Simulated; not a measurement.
# Be4Br, r2SCAN: a self-consistent calculation at fixed positions

Program: an electronic-structure code (development build), plane waves with its own PAW datasets. The cell is a crystal's, with a point defect. It was generated, and needn't be a real material.

## Input

Lengths are in Å, energies in eV and positions fractional. Keys for the starting density, mixing and convergence are left out.

```yaml
crystal:
  lattice:
    - [4.399512, 2.585812, 0.005564]
    - [-1.448995, 2.555486, -0.04881]
    - [0.042639, -0.063777, 4.655333]
  atoms:
    - { symbol: Be, position: [0.219452, 0.47843, 0.300924] }
    - { symbol: Be, position: [0.663453, 0.987959, 0.224435] }
    - { symbol: Be, position: [0.310057, 0.030015, 0.732752] }
    - { symbol: Be, position: [0.829573, 0.482153, 0.716912] }
    - { symbol: Br, position: [0.521419, 0.560183, 0.479241] }
kpoints:
  mp_grid: { grid: [4, 6, 4], shift: [0.5, 0.0, 0.5] }
magnetization:
  spin_polarized: false
scf:
  occupations: { method: fermi_dirac }
  lower_state_search: "off"
hamiltonian:
  pseudopotentials: { kind: paw }
  xc: r2scan
basis:
  ecutwfc: 500
```

## Result

- Free energy: -3155.8789 eV per cell, -631.1758 eV per atom (its zero depends on the PAW datasets)
- Energy extrapolated to zero smearing: -3155.8515 eV per cell
- Valence electrons: 15
- k-points at the start of the run: 48
- Spin: not polarised

Electrons near each atom are the smooth valence density's integral over a sphere (radii in Å: Be 1.31, Br 1.40). The spheres may overlap, only waves up to 11 Å⁻¹ are summed, and the values aren't ionic charges.

| Atom | Electrons |
|---|---|
| Be 1 | 2.26 |
| Be 2 | 2.26 |
| Be 3 | 1.90 |
| Be 4 | 1.84 |
| Br 5 | 7.08 |

Long-wave Fourier components of the smooth valence density, as its integral over the cell times exp(-iG·r), in electrons:

| h k l | d, Å | Re | Im |
|---|---|---|---|
| 1 0 0 | 5.103 | -5.13 | 0.41 |
| 0 0 1 | 4.653 | -5.09 | -0.58 |
| 1 0 1 | 3.443 | 3.17 | 0.65 |
| 1 0 -1 | 3.434 | 3.10 | -0.91 |
| 0 1 0 | 2.936 | -2.36 | 0.81 |
| 1 1 0 | 2.562 | 1.21 | -0.94 |
| 2 0 0 | 2.551 | 1.18 | -0.48 |
| 1 -1 0 | 2.528 | 1.57 | 0.53 |
| 0 1 -1 | 2.521 | 1.73 | -0.89 |
| 0 1 1 | 2.447 | 1.89 | -0.45 |
| 0 0 2 | 2.327 | 1.13 | 0.40 |
| 1 1 -1 | 2.271 | -1.44 | 0.88 |
| 1 -1 1 | 2.249 | -0.90 | -0.59 |
| 2 0 1 | 2.240 | -1.46 | 0.21 |

This state isn't known to be the ground state.
